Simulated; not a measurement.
# Sc10Pb6, r2SCAN: a self-consistent calculation at fixed positions

Program: an electronic-structure code (development build), plane waves with its own PAW datasets. The cell is strained, with displaced atoms. It was generated, and needn't be a real material.

## Input

Lengths are in Å, energies in eV and positions fractional. Keys for the starting density, mixing and convergence are left out.

```yaml
crystal:
  lattice:
    - [8.532473, -0.011767, 0.012543]
    - [-4.276427, 7.42402, 0.0163]
    - [0.009122, 0.018956, 6.172638]
  atoms:
    - { symbol: Sc, position: [0.349148, 0.653601, 0.964052] }
    - { symbol: Sc, position: [0.715034, 0.364186, 0.49934] }
    - { symbol: Sc, position: [0.682149, 0.348374, 0.970649] }
    - { symbol: Sc, position: [0.353236, 0.701446, 0.526854] }
    - { symbol: Pb, position: [0.621981, 0.029173, 0.199079] }
    - { symbol: Pb, position: [0.634108, 0.603575, 0.747966] }
    - { symbol: Pb, position: [0.019426, 0.60279, 0.218009] }
    - { symbol: Pb, position: [0.394595, 0.991945, 0.73898] }
    - { symbol: Pb, position: [0.436026, 0.424358, 0.169721] }
    - { symbol: Pb, position: [0.006376, 0.374581, 0.763013] }
    - { symbol: Sc, position: [0.258305, 0.975651, 0.230523] }
    - { symbol: Sc, position: [0.215821, 0.275058, 0.68751] }
    - { symbol: Sc, position: [0.991012, 0.248484, 0.30003] }
    - { symbol: Sc, position: [0.715761, 0.98267, 0.730349] }
    - { symbol: Sc, position: [0.8114, 0.804023, 0.248449] }
    - { symbol: Sc, position: [0.008665, 0.769122, 0.721351] }
kpoints:
  mp_grid: { grid: [3, 3, 3], shift: [0.5, 0.5, 0.0] }
magnetization:
  spin_polarized: false
scf:
  occupations: { method: fermi_dirac }
  lower_state_search: "off"
hamiltonian:
  pseudopotentials: { kind: paw }
  xc: r2scan
basis:
  ecutwfc: 500
```

## Result

- Free energy: -92935.6742 eV per cell, -5808.4796 eV per atom (its zero depends on the PAW datasets)
- Energy extrapolated to zero smearing: -92935.4625 eV per cell
- Valence electrons: 194
- k-points at the start of the run: 14
- Spin: not polarised

Electrons near each atom are the smooth valence density's integral over a sphere (radii in Å: Sc 1.40, Pb 1.40). The spheres may overlap, only waves up to 11 Å⁻¹ are summed, and the values aren't ionic charges.

| Atom | Electrons |
|---|---|
| Sc 1 | 9.63 |
| Sc 2 | 9.52 |
| Sc 3 | 9.65 |
| Sc 4 | 9.58 |
| Pb 5 | 12.35 |
| Pb 6 | 12.38 |
| Pb 7 | 12.35 |
| Pb 8 | 12.37 |
| Pb 9 | 12.27 |
| Pb 10 | 12.49 |
| Sc 11 | 9.38 |
| Sc 12 | 9.59 |
| Sc 13 | 9.45 |
| Sc 14 | 9.48 |
| Sc 15 | 9.30 |
| Sc 16 | 9.40 |

Long-wave Fourier components of the smooth valence density, as its integral over the cell times exp(-iG·r), in electrons:

| h k l | d, Å | Re | Im |
|---|---|---|---|
| 0 1 0 | 7.418 | -13.2 | 2.97 |
| 1 -1 0 | 7.405 | -18.8 | 3.53 |
| 1 0 0 | 7.388 | -8.81 | 5.41 |
| 0 0 1 | 6.173 | 3.50 | 7.25 |
| 0 1 1 | 4.759 | -6.65 | -3.71 |
| 1 0 1 | 4.750 | -7.38 | -3.83 |
| 1 -1 -1 | 4.742 | 5.44 | -3.39 |
| 1 -1 1 | 4.740 | -4.92 | -1.18 |
| 0 1 -1 | 4.731 | -4.13 | 4.49 |
| 1 0 -1 | 4.724 | -11.7 | 5.31 |
| 1 -2 0 | 4.284 | -21.0 | -1.61 |
| 1 1 0 | 4.274 | -3.99 | -4.43 |
| 2 -1 0 | 4.266 | -2.27 | 2.41 |
| 0 2 0 | 3.709 | 2.87 | 12.2 |

This state isn't known to be the ground state.
